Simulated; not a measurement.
# Cl2Li2O4H8, r2SCAN: a self-consistent calculation at fixed positions

Program: an electronic-structure code (development build), plane waves with its own PAW datasets. The cell is a known structure type with other elements put in, at an estimated volume. It was generated, and needn't be a real material.

## Input

Lengths are in Å, energies in eV and positions fractional. Keys for the starting density, mixing and convergence are left out.

```yaml
crystal:
  lattice:
    - [5.133775, 0.0, 0.0]
    - [2.514345, 5.92919, 0.0]
    - [1.057987, 2.907915, 5.785183]
  atoms:
    - { symbol: Cl, position: [0.25309, 0.13252, 0.22338] }
    - { symbol: Cl, position: [0.74691, 0.86748, 0.77662] }
    - { symbol: Li, position: [0.297, 0.406, 0.48] }
    - { symbol: Li, position: [0.703, 0.594, 0.52] }
    - { symbol: O, position: [0.985, 0.7067, 0.308] }
    - { symbol: O, position: [0.015, 0.2933, 0.692] }
    - { symbol: O, position: [0.606, 0.4825, 0.3072] }
    - { symbol: O, position: [0.394, 0.5175, 0.6928] }
    - { symbol: H, position: [0.979161, 0.710554, 0.167861] }
    - { symbol: H, position: [0.020839, 0.289446, 0.832139] }
    - { symbol: H, position: [0.071801, 0.81468, 0.287168] }
    - { symbol: H, position: [0.928199, 0.18532, 0.712832] }
    - { symbol: H, position: [0.564661, 0.62891, 0.172618] }
    - { symbol: H, position: [0.435339, 0.37109, 0.827382] }
    - { symbol: H, position: [0.72709, 0.363156, 0.263887] }
    - { symbol: H, position: [0.27291, 0.636844, 0.736113] }
kpoints:
  mp_grid: { grid: [4, 4, 3], shift: [0.0, 0.5, 0.0] }
magnetization:
  spin_polarized: false
scf:
  occupations: { method: fermi_dirac }
  lower_state_search: "off"
hamiltonian:
  pseudopotentials: { kind: paw }
  xc: r2scan
basis:
  ecutwfc: 500
```

## Result

- Free energy: -4988.2231 eV per cell, -311.7639 eV per atom (its zero depends on the PAW datasets)
- Energy extrapolated to zero smearing: -4988.2231 eV per cell
- Valence electrons: 52
- k-points at the start of the run: 24
- Spin: not polarised

Electrons near each atom are the smooth valence density's integral over a sphere (radii in Å: Cl 1.28, Li 1.40, O 0.95, H 0.66). The spheres may overlap, only waves up to 11 Å⁻¹ are summed, and the values aren't ionic charges.

| Atom | Electrons |
|---|---|
| Cl 1 | 6.20 |
| Cl 2 | 6.20 |
| Li 3 | 3.69 |
| Li 4 | 3.69 |
| O 5 | 6.17 |
| O 6 | 6.17 |
| O 7 | 6.17 |
| O 8 | 6.17 |
| H 9 | 1.20 |
| H 10 | 1.20 |
| H 11 | 1.20 |
| H 12 | 1.20 |
| H 13 | 1.20 |
| H 14 | 1.20 |
| H 15 | 1.19 |
| H 16 | 1.19 |

Long-wave Fourier components of the smooth valence density, as its integral over the cell times exp(-iG·r), in electrons:

| h k l | d, Å | Re | Im |
|---|---|---|---|
| 0 0 1 | 5.785 | -9.95 | 0.00 |
| 0 1 0 | 5.298 | -11.9 | 0.00 |
| 0 1 1 | 5.256 | 12.0 | 0.00 |
| 1 0 0 | 4.724 | 1.90 | 0.00 |
| 1 1 0 | 4.404 | -2.00 | 0.00 |
| 1 1 1 | 4.296 | -4.20 | 0.00 |
| 1 0 -1 | 3.710 | 1.73 | 0.00 |
| 1 0 1 | 3.610 | -1.25 | 0.00 |
| 0 1 -1 | 3.248 | 4.66 | 0.00 |
| 0 1 2 | 3.219 | -3.86 | 0.00 |
| 1 2 1 | 3.117 | 1.49 | 0.00 |
| 1 -1 -1 | 3.045 | 18.0 | 0.00 |
| 1 1 -1 | 3.033 | -1.15 | 0.00 |
| 1 -1 0 | 3.025 | 13.3 | 0.00 |

This state isn't known to be the ground state.
